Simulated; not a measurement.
# InBr2, PBE: a self-consistent calculation at fixed positions

Program: an electronic-structure code (development build), plane waves with its own PAW datasets. The cell is a crystal's, with a point defect. It was generated, and needn't be a real material.

## Input

Lengths are in Å, energies in eV and positions fractional. Keys for the starting density, mixing and convergence are left out.

```yaml
crystal:
  lattice:
    - [4.492562, -0.008824, -0.023922]
    - [2.258537, -6.151135, -0.047969]
    - [0.02537, -0.027493, -4.778089]
  atoms:
    - { symbol: In, position: [0.612075, 0.740273, 0.280283] }
    - { symbol: Br, position: [0.117568, 0.704339, 0.752932] }
    - { symbol: Br, position: [0.933644, 0.283215, 0.252452] }
kpoints:
  mp_grid: { grid: [4, 3, 4], shift: [0.5, 0.5, 0.0] }
magnetization:
  spin_polarized: false
scf:
  occupations: { method: fermi_dirac }
  lower_state_search: "off"
hamiltonian:
  pseudopotentials: { kind: paw }
  xc: pbe
basis:
  ecutwfc: 420
```

## Result

- Free energy: -11165.4187 eV per cell, -3721.8062 eV per atom (its zero depends on the PAW datasets)
- Energy extrapolated to zero smearing: -11165.3750 eV per cell
- Valence electrons: 27
- k-points at the start of the run: 24
- Spin: not polarised

Electrons near each atom are the smooth valence density's integral over a sphere (radii in Å: In 1.40, Br 1.40). The spheres may overlap, only waves up to 11 Å⁻¹ are summed, and the values aren't ionic charges.

| Atom | Electrons |
|---|---|
| In 1 | 11.11 |
| Br 2 | 5.93 |
| Br 3 | 5.93 |

Long-wave Fourier components of the smooth valence density, as the integral over the cell of the density times exp(-iG·r), in electrons:

| h k l | d, Å | Re | Im |
|---|---|---|---|
| 0 1 0 | 6.146 | -3.49 | 10.6 |
| 0 0 1 | 4.778 | -1.87 | -9.72 |
| 1 1 0 | 4.225 | -2.73 | -7.86 |
| 1 0 0 | 4.214 | 0.30 | 4.89 |
| 0 1 1 | 3.793 | 1.00 | -1.27 |
| 0 1 -1 | 3.751 | -0.85 | -1.81 |
| 1 1 1 | 3.187 | -11.2 | 6.69 |
| 1 0 1 | 3.170 | 9.49 | 4.38 |
| 1 0 -1 | 3.151 | -7.20 | -6.36 |
| 1 1 -1 | 3.143 | 12.8 | -4.07 |
| 0 2 0 | 3.073 | -12.8 | -1.21 |
| 1 2 0 | 3.033 | 0.68 | -3.66 |
| 1 -1 0 | 3.022 | 1.07 | 6.26 |
| 0 2 1 | 2.598 | 2.42 | 6.71 |

This state isn't known to be the ground state.
